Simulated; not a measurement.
# Ge2Mn2Ca, PBE with spin-orbit coupling: a self-consistent calculation at fixed positions

Program: an electronic-structure code (development build), plane waves with its own PAW datasets. The cell is strained, with displaced atoms. It was generated, and needn't be a real material.

## Input

Lengths are in Å, energies in eV and positions fractional. Keys for the starting density, mixing and convergence are left out.

```yaml
crystal:
  lattice:
    - [0.001273, 4.08278, -0.026579]
    - [4.103999, 0.001273, -0.052623]
    - [2.121286, 2.0767, -5.369917]
  atoms:
    - { symbol: Ge, position: [0.415339, 0.384915, 0.24022] }
    - { symbol: Ge, position: [0.613614, 0.563494, 0.797508] }
    - { symbol: Mn, position: [0.768724, 0.24003, 0.519974] }
    - { symbol: Mn, position: [0.245752, 0.820359, 0.498862] }
    - { symbol: Ca, position: [0.003435, 0.985514, 0.010491] }
kpoints:
  mp_grid: { grid: [5, 5, 4], shift: [0.5, 0.0, 0.5] }
magnetization:
  noncollinear: true
  spin_orbit: true
scf:
  occupations: { method: fermi_dirac }
hamiltonian:
  pseudopotentials: { kind: paw_fr }
  xc: pbe
basis:
  ecutwfc: 420
```

## Result

- Free energy: -18205.0370 eV per cell, -3641.0074 eV per atom (its zero depends on the PAW datasets)
- Energy extrapolated to zero smearing: -18204.9105 eV per cell
- Valence electrons: 68
- k-points at the start of the run: 50
- Spin: spinor wavefunctions, with every site's spin moment under 0.01 μB

Electrons near each atom are the smooth valence density's integral over a sphere (radii in Å: Ge 1.40, Mn 1.40, Ca 1.40). The spheres may overlap, only waves up to 11 Å⁻¹ are summed, and the values aren't ionic charges.

| Atom | Electrons |
|---|---|
| Ge 1 | 13.34 |
| Ge 2 | 13.20 |
| Mn 3 | 14.51 |
| Mn 4 | 14.53 |
| Ca 5 | 8.54 |

Long-wave Fourier components of the smooth valence density, as its integral over the cell times exp(-iG·r), in electrons:

| h k l | d, Å | Re | Im |
|---|---|---|---|
| 0 0 1 | 5.329 | -14.1 | 0.52 |
| 0 1 1 | 3.862 | -12.3 | 0.62 |
| 1 0 1 | 3.829 | -12.0 | 3.04 |
| 0 1 0 | 3.796 | -5.72 | -3.49 |
| 1 0 0 | 3.796 | -9.24 | 1.38 |
| 1 1 1 | 2.894 | 4.66 | 5.04 |
| 1 -1 0 | 2.893 | 4.69 | -8.18 |
| 0 1 2 | 2.720 | 18.4 | -1.72 |
| 1 0 2 | 2.697 | 18.5 | -4.67 |
| 0 0 2 | 2.664 | 7.33 | 1.10 |
| 1 0 -1 | 2.663 | 12.6 | 0.43 |
| 0 1 -1 | 2.652 | 5.35 | 3.46 |
| 1 1 2 | 2.573 | 21.9 | -6.71 |
| 1 -1 -1 | 2.552 | 24.4 | 3.16 |

A later search on this cell and these settings reached a state 219 meV per atom lower, so the state above isn't the ground state.
